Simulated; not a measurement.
# Ir3Ce3Sn3, a composed functional: a self-consistent calculation at fixed positions

Program: an electronic-structure code (development build), plane waves with its own PAW datasets. The cell is a known structure type with other elements put in, then strained and with its atoms displaced. It was generated, and needn't be a real material.

## Input

Lengths are in Å, energies in eV and positions fractional. Keys for the starting density, mixing and convergence are left out.

```yaml
crystal:
  lattice:
    - [8.122942, 0.085958, 0.042226]
    - [-3.987029, 6.875026, -0.059609]
    - [0.021119, -0.022232, 4.183989]
  atoms:
    - { symbol: Ir, position: [0.016337, 0.005848, 0.450177] }
    - { symbol: Ce, position: [0.597001, 0.007556, 0.527291] }
    - { symbol: Ce, position: [0.418676, 0.39566, 0.514181] }
    - { symbol: Ce, position: [0.003439, 0.59713, 0.481866] }
    - { symbol: Sn, position: [0.262288, 0.994325, 0.028992] }
    - { symbol: Sn, position: [0.736769, 0.739454, 0.003764] }
    - { symbol: Sn, position: [0.997958, 0.254105, 0.01424] }
    - { symbol: Ir, position: [0.358027, 0.682966, 0.019927] }
    - { symbol: Ir, position: [0.69657, 0.361599, 0.995918] }
kpoints:
  mp_grid: { grid: [3, 3, 4], shift: [0.5, 0.0, 0.5] }
magnetization:
  spin_polarized: false
scf:
  occupations: { method: fermi_dirac }
  lower_state_search: "off"
hamiltonian:
  pseudopotentials: { kind: paw }
  xc: { exchange: { b88: 0.67, slater: 0.33 }, correlation: pbe }
basis:
  ecutwfc: 420
```

## Result

- Free energy: -72981.0032 eV per cell, -8109.0004 eV per atom (its zero depends on the PAW datasets)
- Energy extrapolated to zero smearing: -72980.7024 eV per cell
- Valence electrons: 129
- k-points at the start of the run: 18
- Spin: not polarised

Electrons near each atom are the smooth valence density's integral over a sphere (radii in Å: Ir 1.40, Ce 1.40, Sn 1.40). The spheres may overlap, only waves up to 11 Å⁻¹ are summed, and the values aren't ionic charges.

| Atom | Electrons |
|---|---|
| Ir 1 | 15.78 |
| Ce 2 | 9.24 |
| Ce 3 | 9.23 |
| Ce 4 | 9.25 |
| Sn 5 | 12.25 |
| Sn 6 | 12.22 |
| Sn 7 | 12.20 |
| Ir 8 | 15.73 |
| Ir 9 | 15.79 |

Long-wave Fourier components of the smooth valence density, as its integral over the cell times exp(-iG·r), in electrons:

| h k l | d, Å | Re | Im |
|---|---|---|---|
| 1 0 0 | 7.070 | 4.22 | 1.74 |
| 1 -1 0 | 6.939 | 4.34 | -1.89 |
| 0 1 0 | 6.917 | 4.42 | 1.33 |
| 0 0 1 | 4.184 | 23.2 | -7.26 |
| 2 -1 0 | 4.061 | 16.2 | 2.42 |
| 1 1 0 | 4.047 | 17.7 | -16.8 |
| 1 -2 0 | 3.973 | 17.2 | -3.83 |
| 1 -1 1 | 3.606 | -10.7 | -0.53 |
| 1 0 1 | 3.606 | -13.9 | -2.39 |
| 0 1 -1 | 3.597 | -13.0 | 6.61 |
| 1 0 -1 | 3.595 | -6.68 | 8.53 |
| 0 1 1 | 3.562 | -9.65 | -0.82 |
| 1 -1 -1 | 3.560 | -9.92 | 5.16 |
| 2 0 0 | 3.535 | 1.65 | 1.13 |

This state isn't known to be the ground state.
